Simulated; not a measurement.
# Os4Ti4, RPBE: a self-consistent calculation at fixed positions

Program: an electronic-structure code (development build), plane waves with its own PAW datasets. The cell is strained, with displaced atoms. It was generated, and needn't be a real material.

## Input

Lengths are in Å, energies in eV and positions fractional. Keys for the starting density, mixing and convergence are left out.

```yaml
crystal:
  lattice:
    - [3.159215, 3.196966, -3.12139]
    - [-3.050856, 3.091186, 3.123969]
    - [3.024172, 0.055469, 3.041815]
  atoms:
    - { symbol: Os, position: [0.993373, 0.962247, 0.022021] }
    - { symbol: Os, position: [0.489528, 0.504113, 0.000745] }
    - { symbol: Os, position: [0.723661, 0.258187, 0.505809] }
    - { symbol: Os, position: [0.248608, 0.765395, 0.524304] }
    - { symbol: Ti, position: [0.233481, 0.216762, 0.536031] }
    - { symbol: Ti, position: [0.742804, 0.721969, 0.522476] }
    - { symbol: Ti, position: [0.47514, 0.980961, 0.006981] }
    - { symbol: Ti, position: [0.010297, 0.518672, 0.041271] }
kpoints:
  mp_grid: { grid: [4, 4, 4], shift: [0.5, 0.5, 0.0] }
magnetization:
  spin_polarized: false
scf:
  occupations: { method: methfessel_paxton, width: 0.0676 }
  lower_state_search: "off"
hamiltonian:
  pseudopotentials: { kind: paw }
  xc: rpbe
basis:
  ecutwfc: 420
```

## Result

- Free energy: -55611.0529 eV per cell, -6951.3816 eV per atom (its zero depends on the PAW datasets)
- Energy extrapolated to zero smearing: -55611.0525 eV per cell
- Valence electrons: 112
- k-points at the start of the run: 32
- Spin: not polarised

Electrons near each atom are the smooth valence density's integral over a sphere (radii in Å: Os 1.40, Ti 1.40). The spheres may overlap, only waves up to 11 Å⁻¹ are summed, and the values aren't ionic charges.

| Atom | Electrons |
|---|---|
| Os 1 | 15.05 |
| Os 2 | 14.98 |
| Os 3 | 14.94 |
| Os 4 | 15.11 |
| Ti 5 | 11.35 |
| Ti 6 | 11.44 |
| Ti 7 | 11.41 |
| Ti 8 | 11.41 |

Long-wave Fourier components of the smooth valence density, as its integral over the cell times exp(-iG·r), in electrons:

| h k l | d, Å | Re | Im |
|---|---|---|---|
| 1 0 0 | 5.175 | -1.36 | -2.63 |
| 0 1 0 | 5.059 | 0.54 | 5.76 |
| 1 -1 0 | 4.403 | -0.04 | -8.23 |
| 0 0 1 | 4.288 | 0.04 | 1.16 |
| 1 0 1 | 3.330 | 2.59 | -5.11 |
| 0 1 1 | 3.311 | -0.70 | 5.11 |
| 1 0 -1 | 3.274 | -0.81 | 0.80 |
| 0 1 -1 | 3.233 | -0.86 | 3.69 |
| 1 1 0 | 3.143 | 8.33 | -1.48 |
| 1 -1 -1 | 3.081 | 7.28 | 1.23 |
| 1 -1 1 | 3.062 | 7.53 | 5.08 |
| 2 -1 0 | 2.684 | 2.52 | -0.65 |
| 1 -2 0 | 2.635 | -0.20 | -2.46 |
| 2 0 0 | 2.587 | 0.11 | -1.72 |

This state isn't known to be the ground state.
